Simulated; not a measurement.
# Si6Lu3Pt6, r2SCAN: a self-consistent calculation at fixed positions

Program: an electronic-structure code (development build), plane waves with its own PAW datasets. The cell is a slab in vacuum. It was generated, and needn't be a real material.

## Input

Lengths are in Å, energies in eV and positions fractional. Keys for the starting density, mixing and convergence are left out.

```yaml
crystal:
  lattice:
    - [4.217464, 0.0, 0.0]
    - [2.045013, 5.43103, 0.0]
    - [0.0, 0.0, 23.13771]
  atoms:
    - { symbol: Si, position: [0.230038, 0.521747, 0.144294] }
    - { symbol: Si, position: [0.084192, 0.82858, 0.310441] }
    - { symbol: Si, position: [0.931878, 0.1342, 0.476191] }
    - { symbol: Si, position: [0.60767, 0.777433, 0.020748] }
    - { symbol: Si, position: [0.462651, 0.080295, 0.186568] }
    - { symbol: Si, position: [0.290913, 0.394792, 0.353008] }
    - { symbol: Lu, position: [0.912207, 0.153938, 0.081348] }
    - { symbol: Lu, position: [0.766677, 0.450938, 0.247647] }
    - { symbol: Lu, position: [0.599201, 0.771668, 0.413438] }
    - { symbol: Pt, position: [0.213363, 0.575434, 0.039862] }
    - { symbol: Pt, position: [0.049121, 0.882632, 0.204891] }
    - { symbol: Pt, position: [0.891328, 0.192125, 0.370051] }
    - { symbol: Pt, position: [0.640943, 0.726404, 0.122354] }
    - { symbol: Pt, position: [0.490754, 0.034182, 0.290988] }
    - { symbol: Pt, position: [0.33118, 0.334349, 0.454351] }
kpoints:
  mp_grid: { grid: [5, 4, 1], shift: [0.5, 0.5, 0.0] }
magnetization:
  spin_polarized: false
scf:
  occupations: { method: gaussian, width: 0.1137 }
  lower_state_search: "off"
hamiltonian:
  pseudopotentials: { kind: paw }
  xc: r2scan
basis:
  ecutwfc: 500
```

## Result

- Free energy: -123296.1403 eV per cell, -8219.7427 eV per atom (its zero depends on the PAW datasets)
- Energy extrapolated to zero smearing: -123296.1285 eV per cell
- Valence electrons: 207
- k-points at the start of the run: 10
- Spin: not polarised

Electrons near each atom are the smooth valence density's integral over a sphere (radii in Å: Si 1.40, Lu 1.40, Pt 1.40). The spheres may overlap, only waves up to 11 Å⁻¹ are summed, and the values aren't ionic charges.

| Atom | Electrons |
|---|---|
| Si 1 | 3.77 |
| Si 2 | 3.78 |
| Si 3 | 3.32 |
| Si 4 | 3.42 |
| Si 5 | 3.81 |
| Si 6 | 3.86 |
| Lu 7 | 22.63 |
| Lu 8 | 22.70 |
| Lu 9 | 22.64 |
| Pt 10 | 17.09 |
| Pt 11 | 17.31 |
| Pt 12 | 17.31 |
| Pt 13 | 17.32 |
| Pt 14 | 17.31 |
| Pt 15 | 17.11 |

Long-wave Fourier components of the smooth valence density, as its integral over the cell times exp(-iG·r), in electrons:

| h k l | d, Å | Re | Im |
|---|---|---|---|
| 0 0 1 | 23.138 | 2.13 | -133 |
| 0 0 2 | 11.569 | -0.85 | 0.37 |
| 0 0 3 | 7.713 | 3.38 | -49.6 |
| 0 0 4 | 5.784 | -2.33 | -1.30 |
| 0 1 0 | 5.431 | 3.63 | -0.92 |
| 0 1 1 | 5.287 | -4.41 | 5.20 |
| 0 1 -1 | 5.287 | -5.63 | 22.8 |
| 0 1 2 | 4.916 | 0.84 | 2.11 |
| 0 1 -2 | 4.916 | -24.1 | -5.82 |
| 0 0 5 | 4.628 | 3.46 | -50.3 |
| 0 1 3 | 4.441 | 4.39 | -13.2 |
| 0 1 -3 | 4.441 | 0.58 | -7.59 |
| 0 1 4 | 3.959 | -43.8 | -14.6 |
| 0 1 -4 | 3.959 | -0.23 | -1.86 |

This state isn't known to be the ground state.
